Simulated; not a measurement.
# PtYb2, r2SCAN: a self-consistent calculation at fixed positions

Program: an electronic-structure code (development build), plane waves with its own PAW datasets. The cell is a known structure type with other elements put in, at an estimated volume. It was generated, and needn't be a real material.

## Input

Lengths are in Å, energies in eV and positions fractional. Keys for the starting density, mixing and convergence are left out.

```yaml
crystal:
  lattice:
    - [1.81748777, 3.14797924, 0.0]
    - [-1.81748777, 3.14797924, 0.0]
    - [0.0, 0.0, 4.71458919]
  atoms:
    - { symbol: Pt, position: [0.0, 0.0, 0.0] }
    - { symbol: Yb, position: [0.33333, 0.33334, 0.25] }
    - { symbol: Yb, position: [0.66667, 0.66666, 0.75] }
kpoints:
  mp_grid: { grid: [6, 6, 4], shift: [0.0, 0.0, 0.0] }
magnetization:
  spin_polarized: false
scf:
  occupations: { method: fermi_dirac, width: 0.1002 }
  lower_state_search: standard
hamiltonian:
  pseudopotentials: { kind: paw }
  xc: r2scan
basis:
  ecutwfc: 500
```

## Result

- Free energy: -40146.2462 eV per cell, -13382.0821 eV per atom (its zero depends on the PAW datasets)
- Energy extrapolated to zero smearing: -40146.1942 eV per cell
- Valence electrons: 66
- k-points at the start of the run: 24
- Spin: not polarised

Electrons near each atom are the smooth valence density's integral over a sphere (radii in Å: Pt 1.40, Yb 1.40). The spheres may overlap, only waves up to 11 Å⁻¹ are summed, and the values aren't ionic charges.

| Atom | Electrons |
|---|---|
| Pt 1 | 18.01 |
| Yb 2 | 22.91 |
| Yb 3 | 22.91 |

Long-wave Fourier components of the smooth valence density, as the integral over the cell of the density times exp(-iG·r), in electrons:

| h k l | d, Å | Re | Im |
|---|---|---|---|
| 0 0 1 | 4.715 | 14.7 | 0.00 |
| 1 0 0 | 3.148 | -5.49 | 0.00 |
| 0 1 0 | 3.148 | -5.49 | 0.00 |
| 1 1 0 | 3.148 | -5.49 | 0.00 |
| 1 0 1 | 2.618 | -16.7 | 0.00 |
| 1 0 -1 | 2.618 | 35.5 | 0.00 |
| 0 1 1 | 2.618 | -16.7 | 0.00 |
| 0 1 -1 | 2.618 | 35.5 | 0.00 |
| 1 1 1 | 2.618 | 35.5 | 0.00 |
| 1 1 -1 | 2.618 | -16.7 | 0.00 |
| 0 0 2 | 2.357 | -19.7 | 0.00 |
| 1 0 2 | 1.887 | 16.9 | 0.00 |
| 1 0 -2 | 1.887 | 16.8 | 0.00 |
| 0 1 2 | 1.887 | 16.9 | 0.00 |

This state isn't known to be the ground state.
